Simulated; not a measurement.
# Ga4Ca2Al4, PBE: a self-consistent calculation at fixed positions

Program: an electronic-structure code (development build), plane waves with its own PAW datasets. The cell is a slab in vacuum. It was generated, and needn't be a real material.

## Input

Lengths are in Å, energies in eV and positions fractional. Keys for the starting density, mixing and convergence are left out.

```yaml
crystal:
  lattice:
    - [4.319597, 0.0, 0.0]
    - [2.24872, 8.357631, 0.0]
    - [0.0, 0.0, 14.257081]
  atoms:
    - { symbol: Ga, position: [0.531245, 0.962227, 0.162614] }
    - { symbol: Ga, position: [0.763883, 0.578399, 0.339565] }
    - { symbol: Ga, position: [0.569653, 0.782552, 0.02974] }
    - { symbol: Ga, position: [0.804148, 0.390994, 0.210251] }
    - { symbol: Ca, position: [0.125695, 0.651509, 0.159149] }
    - { symbol: Ca, position: [0.400999, 0.285821, 0.386405] }
    - { symbol: Al, position: [0.820113, 0.430999, 0.041514] }
    - { symbol: Al, position: [0.911644, 0.062787, 0.247493] }
    - { symbol: Al, position: [0.377029, 0.253983, 0.153449] }
    - { symbol: Al, position: [0.584777, 0.86518, 0.318317] }
kpoints:
  mp_grid: { grid: [4, 2, 1], shift: [0.0, 0.0, 0.0] }
magnetization:
  spin_polarized: false
scf:
  occupations: { method: fermi_dirac }
  lower_state_search: "off"
hamiltonian:
  pseudopotentials: { kind: paw }
  xc: pbe
basis:
  ecutwfc: 420
```

## Result

- Free energy: -20912.3700 eV per cell, -2091.2370 eV per atom (its zero depends on the PAW datasets)
- Energy extrapolated to zero smearing: -20912.2463 eV per cell
- Valence electrons: 84
- k-points at the start of the run: 6
- Spin: not polarised

Electrons near each atom are the smooth valence density's integral over a sphere (radii in Å: Ga 1.40, Ca 1.40, Al 1.40). The spheres may overlap, only waves up to 11 Å⁻¹ are summed, and the values aren't ionic charges.

| Atom | Electrons |
|---|---|
| Ga 1 | 12.38 |
| Ga 2 | 11.98 |
| Ga 3 | 11.79 |
| Ga 4 | 12.30 |
| Ca 5 | 8.47 |
| Ca 6 | 8.32 |
| Al 7 | 1.83 |
| Al 8 | 2.02 |
| Al 9 | 2.10 |
| Al 10 | 2.04 |

Long-wave Fourier components of the smooth valence density, as its integral over the cell times exp(-iG·r), in electrons:

| h k l | d, Å | Re | Im |
|---|---|---|---|
| 0 0 1 | 14.257 | 16.7 | -59.2 |
| 0 1 0 | 8.358 | -11.6 | 9.11 |
| 0 1 1 | 7.210 | 9.03 | 25.4 |
| 0 1 -1 | 7.210 | 7.02 | 5.00 |
| 0 0 2 | 7.128 | -15.2 | -10.8 |
| 0 1 2 | 5.424 | 15.6 | -2.05 |
| 0 1 -2 | 5.424 | -1.55 | 20.8 |
| 0 0 3 | 4.752 | -0.51 | -6.74 |
| 1 1 0 | 4.193 | -21.4 | -14.8 |
| 0 2 0 | 4.179 | -0.34 | 8.27 |
| 1 0 0 | 4.171 | -16.4 | 19.6 |
| 0 1 3 | 4.131 | -3.06 | 5.20 |
| 0 1 -3 | 4.131 | -14.6 | 10.7 |
| 1 1 1 | 4.022 | -13.8 | 5.22 |

This state isn't known to be the ground state.
